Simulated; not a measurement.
# Ge2Zn2P4, r2SCAN: a self-consistent calculation at fixed positions

Program: an electronic-structure code (development build), plane waves with its own PAW datasets. The cell is strained, with displaced atoms. It was generated, and needn't be a real material.

## Input

Lengths are in Å, energies in eV and positions fractional. Keys for the starting density, mixing and convergence are left out.

```yaml
crystal:
  lattice:
    - [-0.097044, 5.395858, -0.027268]
    - [5.262425, -0.097044, 0.08611]
    - [2.497842, 2.676276, -5.415851]
  atoms:
    - { symbol: Ge, position: [0.493495, 0.487057, 0.984588] }
    - { symbol: Ge, position: [0.234927, 0.739494, 0.50506] }
    - { symbol: Zn, position: [0.013027, 0.978824, 0.983202] }
    - { symbol: Zn, position: [0.714057, 0.257752, 0.52551] }
    - { symbol: P, position: [0.380966, 0.385083, 0.72816] }
    - { symbol: P, position: [0.62139, 0.119361, 0.265865] }
    - { symbol: P, position: [0.887267, 0.878479, 0.730478] }
    - { symbol: P, position: [0.126383, 0.628971, 0.277082] }
kpoints:
  mp_grid: { grid: [4, 4, 4], shift: [0.5, 0.0, 0.5] }
magnetization:
  spin_polarized: false
scf:
  occupations: { method: fermi_dirac }
  lower_state_search: "off"
hamiltonian:
  pseudopotentials: { kind: paw }
  xc: r2scan
basis:
  ecutwfc: 500
```

## Result

- Free energy: -18294.4254 eV per cell, -2286.8032 eV per atom (its zero depends on the PAW datasets)
- Energy extrapolated to zero smearing: -18294.4251 eV per cell
- Valence electrons: 72
- k-points at the start of the run: 32
- Spin: not polarised

Electrons near each atom are the smooth valence density's integral over a sphere (radii in Å: Ge 1.40, Zn 1.40, P 1.39). The spheres may overlap, only waves up to 11 Å⁻¹ are summed, and the values aren't ionic charges.

| Atom | Electrons |
|---|---|
| Ge 1 | 13.10 |
| Ge 2 | 13.63 |
| Zn 3 | 11.53 |
| Zn 4 | 11.84 |
| P 5 | 5.04 |
| P 6 | 4.59 |
| P 7 | 4.80 |
| P 8 | 4.89 |

Long-wave Fourier components of the smooth valence density, as the integral over the cell of the density times exp(-iG·r), in electrons:

| h k l | d, Å | Re | Im |
|---|---|---|---|
| 0 0 1 | 5.443 | -1.92 | 4.29 |
| 1 0 1 | 4.850 | -1.57 | 0.57 |
| 1 0 0 | 4.815 | -2.68 | -3.21 |
| 0 1 0 | 4.794 | -2.77 | 2.15 |
| 0 1 1 | 4.677 | 1.14 | -1.80 |
| 1 -1 0 | 3.835 | 0.15 | -5.45 |
| 1 1 1 | 3.698 | -0.35 | 1.46 |
| 1 -1 1 | 3.179 | 37.3 | 8.73 |
| 1 -1 -1 | 3.092 | 35.4 | -7.48 |
| 1 1 0 | 3.082 | 36.7 | 12.3 |
| 1 1 2 | 3.037 | 35.1 | -2.34 |
| 0 1 -1 | 3.032 | -1.07 | -0.73 |
| 1 0 2 | 3.023 | 0.32 | -2.04 |
| 1 0 -1 | 2.998 | 0.60 | 0.72 |

This state isn't known to be the ground state.
